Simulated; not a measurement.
# Si4Mo4Rh4, r2SCAN: a self-consistent calculation at fixed positions

Program: an electronic-structure code (development build), plane waves with its own PAW datasets. The cell is a slab in vacuum. It was generated, and needn't be a real material.

## Input

Lengths are in Å, energies in eV and positions fractional. Keys for the starting density, mixing and convergence are left out.

```yaml
crystal:
  lattice:
    - [7.285675, 0.0, 0.0]
    - [0.08586, 7.588637, 0.0]
    - [0.0, 0.0, 19.74349667]
  atoms:
    - { symbol: Si, position: [0.645992, 0.586117, 0.56083775] }
    - { symbol: Si, position: [0.115144, 0.661425, 0.45590574] }
    - { symbol: Si, position: [0.884552, 0.256326, 0.45165505] }
    - { symbol: Si, position: [0.374282, 0.038265, 0.53974944] }
    - { symbol: Mo, position: [0.174292, 0.02309, 0.43087438] }
    - { symbol: Mo, position: [0.664785, 0.464214, 0.43052151] }
    - { symbol: Mo, position: [0.316624, 0.374542, 0.50485992] }
    - { symbol: Mo, position: [0.826701, 0.829422, 0.50073492] }
    - { symbol: Rh, position: [0.579672, 0.101461, 0.44822211] }
    - { symbol: Rh, position: [0.028168, 0.144171, 0.56947849] }
    - { symbol: Rh, position: [0.921668, 0.454581, 0.52556961] }
    - { symbol: Rh, position: [0.403599, 0.783816, 0.47463759] }
kpoints:
  mp_grid: { grid: [3, 3, 1], shift: [0.0, 0.0, 0.0] }
magnetization:
  spin_polarized: false
scf:
  occupations: { method: fermi_dirac, width: 0.1417 }
  lower_state_search: "off"
hamiltonian:
  pseudopotentials: { kind: paw }
  xc: r2scan
efield:
  axis: 3
  dipole_correction: true
  amplitude: -0.09
basis:
  ecutwfc: 500
```

## Result

- Free energy: -48071.3460 eV per cell, -4005.9455 eV per atom (its zero depends on the PAW datasets)
- Energy extrapolated to zero smearing: -48070.7899 eV per cell
- Valence electrons: 140
- k-points at the start of the run: 5
- Spin: not polarised

Electrons near each atom are the smooth valence density's integral over a sphere (radii in Å: Si 1.40, Mo 1.40, Rh 1.40). The spheres may overlap, only waves up to 11 Å⁻¹ are summed, and the values aren't ionic charges.

| Atom | Electrons |
|---|---|
| Si 1 | 3.22 |
| Si 2 | 3.33 |
| Si 3 | 3.95 |
| Si 4 | 3.41 |
| Mo 5 | 12.30 |
| Mo 6 | 12.48 |
| Mo 7 | 12.17 |
| Mo 8 | 12.24 |
| Rh 9 | 16.14 |
| Rh 10 | 15.97 |
| Rh 11 | 16.60 |
| Rh 12 | 16.31 |

Long-wave Fourier components of the smooth valence density, as the integral over the cell of the density times exp(-iG·r), in electrons:

| h k l | d, Å | Re | Im |
|---|---|---|---|
| 0 0 1 | 19.744 | -132 | -9.12 |
| 0 0 2 | 9.872 | 109 | 16.2 |
| 0 1 0 | 7.589 | 6.43 | -12.8 |
| 1 0 0 | 7.285 | 3.14 | 2.80 |
| 0 1 1 | 7.083 | -2.20 | 7.87 |
| 0 1 -1 | 7.083 | -8.11 | 13.8 |
| 1 0 1 | 6.835 | -1.66 | 9.88 |
| 1 0 -1 | 6.835 | -3.29 | -15.0 |
| 0 0 3 | 6.581 | -78.1 | -19.9 |
| 0 1 2 | 6.016 | -3.89 | 0.44 |
| 0 1 -2 | 6.016 | 7.21 | -11.3 |
| 1 0 2 | 5.862 | -0.60 | -20.9 |
| 1 0 -2 | 5.862 | 2.03 | 24.8 |
| 1 1 0 | 5.285 | -2.92 | -25.4 |

This state isn't known to be the ground state.
